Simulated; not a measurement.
# CoPt2Cr, r2SCAN: a self-consistent calculation at fixed positions

Program: an electronic-structure code (development build), plane waves with its own PAW datasets. The cell matches entry 1525473 of the Crystallography Open Database, at 0.986 times its volume per atom.

## Input

Lengths are in Å, energies in eV and positions fractional. Keys for the starting density, mixing and convergence are left out.

```yaml
crystal:
  lattice:
    - [3.800899, 0.0, 0.0]
    - [0.0, 3.800899, 0.0]
    - [0.0, 0.0, 3.728245]
  atoms:
    - { symbol: Co, position: [0.5, 0.5, 0.0] }
    - { symbol: Pt, position: [0.0, 0.5, 0.5] }
    - { symbol: Pt, position: [0.5, 0.0, 0.5] }
    - { symbol: Cr, position: [0.0, 0.0, 0.0] }
kpoints:
  mp_grid: { grid: [5, 5, 5], shift: [0.0, 0.0, 0.5] }
magnetization:
  spin_polarized: false
scf:
  occupations: { method: fermi_dirac, width: 0.0835 }
  lower_state_search: "off"
hamiltonian:
  pseudopotentials: { kind: paw }
  xc: r2scan
basis:
  ecutwfc: 500
```

## Result

- Free energy: -33587.3429 eV per cell, -8396.8357 eV per atom (its zero depends on the PAW datasets)
- Energy extrapolated to zero smearing: -33587.2481 eV per cell
- Valence electrons: 67
- k-points at the start of the run: 18
- Spin: not polarised

Electrons near each atom are the smooth valence density's integral over a sphere (radii in Å: Co 1.39, Pt 1.40, Cr 1.40). The spheres may overlap, only waves up to 11 Å⁻¹ are summed, and the values aren't ionic charges.

| Atom | Electrons |
|---|---|
| Co 1 | 16.86 |
| Pt 2 | 17.28 |
| Pt 3 | 17.28 |
| Cr 4 | 13.54 |

Long-wave Fourier components of the smooth valence density, as its integral over the cell times exp(-iG·r), in electrons:

| h k l | d, Å | Re | Im |
|---|---|---|---|
| 0 1 0 | 3.801 | -3.28 | 0.00 |
| 1 0 0 | 3.801 | -3.28 | 0.00 |
| 0 0 1 | 3.728 | -1.17 | 0.00 |
| 1 1 0 | 2.688 | 1.08 | 0.00 |
| 1 -1 0 | 2.688 | 1.08 | 0.00 |
| 0 1 1 | 2.662 | -3.24 | 0.00 |
| 0 1 -1 | 2.662 | -3.24 | 0.00 |
| 1 0 1 | 2.662 | -3.24 | 0.00 |
| 1 0 -1 | 2.662 | -3.24 | 0.00 |
| 1 1 1 | 2.180 | 32.0 | 0.00 |
| 1 1 -1 | 2.180 | 32.0 | 0.00 |
| 1 -1 1 | 2.180 | 32.0 | 0.00 |
| 1 -1 -1 | 2.180 | 32.0 | 0.00 |
| 0 2 0 | 1.900 | 26.9 | 0.00 |

This state isn't known to be the ground state.
